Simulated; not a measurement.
# Tl3Lu, a composed functional: a self-consistent calculation at fixed positions

Program: an electronic-structure code (development build), plane waves with its own PAW datasets. The cell matches entry 1522815 of the Crystallography Open Database, at 1.044 times its volume per atom.

## Input

Lengths are in Å, energies in eV and positions fractional. Keys for the starting density, mixing and convergence are left out.

```yaml
crystal:
  lattice:
    - [4.705523, 0.0, 0.0]
    - [0.0, 4.705523, 0.0]
    - [0.0, 0.0, 4.705523]
  atoms:
    - { symbol: Tl, position: [0.0, 0.5, 0.5] }
    - { symbol: Tl, position: [0.5, 0.0, 0.5] }
    - { symbol: Tl, position: [0.5, 0.5, 0.0] }
    - { symbol: Lu, position: [0.0, 0.0, 0.0] }
kpoints:
  mp_grid: { grid: [4, 4, 4], shift: [0.0, 0.0, 0.0] }
magnetization:
  spin_polarized: false
scf:
  occupations: { method: cold, width: 0.0925 }
  lower_state_search: "off"
hamiltonian:
  pseudopotentials: { kind: paw }
  xc: { exchange: { rpbe: 0.51, rpw86: 0.49 }, correlation: lyp }
basis:
  ecutwfc: 420
```

## Result

- Free energy: -49193.5531 eV per cell, -12298.3883 eV per atom (its zero depends on the PAW datasets)
- Energy extrapolated to zero smearing: -49193.5511 eV per cell
- Valence electrons: 64
- k-points at the start of the run: 10
- Spin: not polarised

Electrons near each atom are the smooth valence density's integral over a sphere (radii in Å: Tl 1.40, Lu 1.40). The spheres may overlap, only waves up to 11 Å⁻¹ are summed, and the values aren't ionic charges.

| Atom | Electrons |
|---|---|
| Tl 1 | 11.38 |
| Tl 2 | 11.38 |
| Tl 3 | 11.38 |
| Lu 4 | 22.79 |

Long-wave Fourier components of the smooth valence density, as its integral over the cell times exp(-iG·r), in electrons:

| h k l | d, Å | Re | Im |
|---|---|---|---|
| 0 0 1 | 4.705 | 11.1 | 0.00 |
| 0 1 0 | 4.705 | 11.1 | 0.00 |
| 1 0 0 | 4.705 | 11.1 | 0.00 |
| 0 1 1 | 3.327 | 10.4 | 0.00 |
| 0 1 -1 | 3.327 | 10.4 | 0.00 |
| 1 0 1 | 3.327 | 10.4 | 0.00 |
| 1 0 -1 | 3.327 | 10.4 | 0.00 |
| 1 1 0 | 3.327 | 10.4 | 0.00 |
| 1 -1 0 | 3.327 | 10.4 | 0.00 |
| 1 1 1 | 2.717 | 34.5 | 0.00 |
| 1 1 -1 | 2.717 | 34.5 | 0.00 |
| 1 -1 1 | 2.717 | 34.5 | 0.00 |
| 1 -1 -1 | 2.717 | 34.5 | 0.00 |
| 0 0 2 | 2.353 | 29.5 | 0.00 |

This state isn't known to be the ground state.
